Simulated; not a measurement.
# CsSbF6, PBE with spin-orbit coupling: a self-consistent calculation at fixed positions

Program: an electronic-structure code (development build), plane waves with its own PAW datasets. The cell matches entry 1529843 of the Crystallography Open Database, at 0.978 times its volume per atom.

## Input

Lengths are in Å, energies in eV and positions fractional. Keys for the starting density, mixing and convergence are left out.

```yaml
crystal:
  lattice:
    - [3.923328, 2.265136, 2.733692]
    - [-3.923328, 2.265136, 2.733692]
    - [0.0, -4.530272, 2.733692]
  atoms:
    - { symbol: Cs, position: [0.5, 0.5, 0.5] }
    - { symbol: Sb, position: [0.0, 0.0, 0.0] }
    - { symbol: F, position: [0.1993, 0.2839, 0.9179] }
    - { symbol: F, position: [0.9179, 0.1993, 0.2839] }
    - { symbol: F, position: [0.2839, 0.9179, 0.1993] }
    - { symbol: F, position: [0.8007, 0.7161, 0.0821] }
    - { symbol: F, position: [0.0821, 0.8007, 0.7161] }
    - { symbol: F, position: [0.7161, 0.0821, 0.8007] }
kpoints:
  mp_grid: { grid: [4, 4, 4], shift: [0.0, 0.0, 0.0] }
magnetization:
  noncollinear: true
  spin_orbit: true
scf:
  occupations: { method: fermi_dirac }
hamiltonian:
  pseudopotentials: { kind: paw_fr }
  xc: pbe
basis:
  ecutwfc: 420
```

## Result

- Free energy: -17015.6264 eV per cell, -2126.9533 eV per atom (its zero depends on the PAW datasets)
- Energy extrapolated to zero smearing: -17015.6264 eV per cell
- Valence electrons: 66
- k-points at the start of the run: 14
- Spin: spinor wavefunctions, with every site's spin moment under 0.01 μB

Electrons near each atom are the smooth valence density's integral over a sphere (radii in Å: Cs 1.40, Sb 1.40, F 0.96). The spheres may overlap, only waves up to 11 Å⁻¹ are summed, and the values aren't ionic charges.

| Atom | Electrons |
|---|---|
| Cs 1 | 6.69 |
| Sb 2 | 14.77 |
| F 3 | 6.77 |
| F 4 | 6.77 |
| F 5 | 6.77 |
| F 6 | 6.77 |
| F 7 | 6.77 |
| F 8 | 6.77 |

Long-wave Fourier components of the smooth valence density, as the integral over the cell of the density times exp(-iG·r), in electrons:

| h k l | d, Å | Re | Im |
|---|---|---|---|
| 0 0 1 | 5.232 | 18.5 | 0.00 |
| 0 1 0 | 5.232 | 18.5 | 0.00 |
| 1 0 0 | 5.232 | 18.5 | 0.00 |
| 0 1 -1 | 3.923 | 14.8 | 0.00 |
| 1 0 -1 | 3.923 | 14.8 | 0.00 |
| 1 -1 0 | 3.923 | 14.8 | 0.00 |
| 0 1 1 | 3.511 | 14.1 | 0.00 |
| 1 0 1 | 3.511 | 14.1 | 0.00 |
| 1 1 0 | 3.511 | 14.1 | 0.00 |
| 1 -1 1 | 3.139 | 12.2 | 0.00 |
| 1 -1 -1 | 3.139 | 12.2 | 0.00 |
| 1 1 -1 | 3.139 | 12.2 | 0.00 |
| 1 1 1 | 2.734 | -19.7 | 0.00 |
| 0 0 2 | 2.616 | -2.19 | 0.00 |

This state isn't known to be the ground state.
